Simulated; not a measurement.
# CaVO3, a composed functional: a self-consistent calculation at fixed positions

Program: an electronic-structure code (development build), plane waves with its own PAW datasets. The cell is a known structure type with other elements put in, at an estimated volume. It was generated, and needn't be a real material.

## Input

Lengths are in Å, energies in eV and positions fractional. Keys for the starting density, mixing and convergence are left out.

```yaml
crystal:
  lattice:
    - [3.94263, 0.0, 0.0]
    - [0.0, 3.94263, 0.0]
    - [0.0, 0.0, 3.94263]
  atoms:
    - { symbol: Ca, position: [0.0, 0.0, 0.0] }
    - { symbol: V, position: [0.5, 0.5, 0.5], spin: 2.0 }
    - { symbol: O, position: [0.5, 0.5, 0.0] }
    - { symbol: O, position: [0.0, 0.5, 0.5] }
    - { symbol: O, position: [0.5, 0.0, 0.5] }
kpoints:
  mp_grid: { grid: [5, 5, 5], shift: [0, 0, 0] }
magnetization:
  spin_polarized: true
scf:
  occupations: { method: cold, width: 0.2882 }
hamiltonian:
  pseudopotentials: { kind: paw }
  xc: { preset: r2scan0, exx: 0.307 }
basis:
  ecutwfc: 500
```

## Result

- Free energy: -6446.9680 eV per cell, -1289.3936 eV per atom (its zero depends on the PAW datasets)
- Energy extrapolated to zero smearing: -6446.9680 eV per cell
- Valence electrons: 41
- k-points at the start of the run: 10
- Spin: collinear
- Total spin moment of the cell: about 1.0 μB

Electrons near each atom are the smooth valence density's integral over a sphere (radii in Å: Ca 1.40, V 1.40, O 0.95). The spheres may overlap, only waves up to 11 Å⁻¹ are summed, and the values aren't ionic charges. The spin moments are the program's own, from other spheres that don't overlap.

| Atom | Electrons | Spin moment, μB |
|---|---|---|
| Ca 1 | 8.23 | 0.00 |
| V 2 | 12.82 | 0.85 |
| O 3 | 5.75 | -0.01 |
| O 4 | 5.75 | -0.01 |
| O 5 | 5.75 | -0.01 |

Long-wave Fourier components of the smooth valence density, as the integral over the cell of the density times exp(-iG·r), in electrons:

| h k l | d, Å | Re | Im |
|---|---|---|---|
| 0 0 1 | 3.943 | -7.95 | 0.00 |
| 0 1 0 | 3.943 | -7.95 | 0.00 |
| 1 0 0 | 3.943 | -7.95 | 0.00 |
| 0 1 1 | 2.788 | 8.53 | 0.00 |
| 0 1 -1 | 2.788 | 8.42 | 0.00 |
| 1 0 1 | 2.788 | 8.42 | 0.00 |
| 1 0 -1 | 2.788 | 8.53 | 0.00 |
| 1 1 0 | 2.788 | 8.53 | 0.00 |
| 1 -1 0 | 2.788 | 8.42 | 0.00 |
| 1 1 1 | 2.276 | 8.57 | 0.00 |
| 1 1 -1 | 2.276 | 8.57 | 0.00 |
| 1 -1 1 | 2.276 | 8.67 | 0.00 |
| 1 -1 -1 | 2.276 | 8.57 | 0.00 |
| 0 0 2 | 1.971 | 17.9 | 0.00 |

This state isn't known to be the ground state. A hybrid can settle in a wrong state on a partly filled d or f shell, so these values are doubtful.
